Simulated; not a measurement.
# V2Fe2, HSE06: a self-consistent calculation at fixed positions

Program: an electronic-structure code (development build), plane waves with its own PAW datasets. The cell is strained, with displaced atoms. It was generated, and needn't be a real material.

## Input

Lengths are in Å, energies in eV and positions fractional. Keys for the starting density, mixing and convergence are left out.

```yaml
crystal:
  lattice:
    - [2.725548, -0.023032, -2.745464]
    - [-0.019299, 2.885201, 0.003733]
    - [2.836757, -0.015566, 2.856672]
  atoms:
    - { symbol: V, position: [0.988942, 0.49153, 0.49467], spin: 2.0 }
    - { symbol: V, position: [0.488047, 0.491437, 0.004778], spin: 2.0 }
    - { symbol: Fe, position: [0.018283, 0.016924, 0.002773], spin: 4.0 }
    - { symbol: Fe, position: [0.51212, 0.003308, 0.487887], spin: 4.0 }
kpoints:
  mp_grid: { grid: [5, 6, 5], shift: [0, 0, 0] }
magnetization:
  spin_polarized: true
scf:
  occupations: { method: fermi_dirac }
hamiltonian:
  pseudopotentials: { kind: paw }
  xc: hse06
basis:
  ecutwfc: 420
```

## Result

- Free energy: -14779.4073 eV per cell, -3694.8518 eV per atom (its zero depends on the PAW datasets)
- Energy extrapolated to zero smearing: -14779.3797 eV per cell
- Valence electrons: 58
- k-points at the start of the run: 76
- Spin: collinear
- Total spin moment of the cell: about 1.6 μB

Electrons near each atom are the smooth valence density's integral over a sphere (radii in Å: V 1.40, Fe 1.40). The spheres may overlap, only waves up to 11 Å⁻¹ are summed, and the values aren't ionic charges. The spin moments are the program's own, from other spheres that don't overlap.

| Atom | Electrons | Spin moment, μB |
|---|---|---|
| V 1 | 12.87 | -1.45 |
| V 2 | 12.89 | -1.42 |
| Fe 3 | 16.37 | 2.74 |
| Fe 4 | 16.36 | 2.76 |

Long-wave Fourier components of the smooth valence density, as the integral over the cell of the density times exp(-iG·r), in electrons:

| h k l | d, Å | Re | Im |
|---|---|---|---|
| 0 0 1 | 4.026 | 0.04 | -1.87 |
| 1 0 0 | 3.868 | -0.04 | -0.56 |
| 0 1 0 | 2.885 | 6.10 | -2.31 |
| 1 0 -1 | 2.799 | 5.98 | -3.88 |
| 1 0 1 | 2.779 | 6.06 | -2.63 |
| 0 1 -1 | 2.354 | 0.03 | -0.36 |
| 0 1 1 | 2.336 | -0.08 | -1.31 |
| 1 -1 0 | 2.326 | 0.02 | 0.49 |
| 1 1 0 | 2.300 | -0.19 | -1.13 |
| 1 -1 1 | 2.015 | 28.2 | 0.19 |
| 0 0 2 | 2.013 | 28.0 | 1.02 |
| 1 -1 -1 | 2.012 | 28.0 | -0.83 |
| 1 1 -1 | 2.006 | 27.6 | -1.74 |
| 1 1 1 | 1.988 | 27.4 | -0.71 |

This state isn't known to be the ground state.
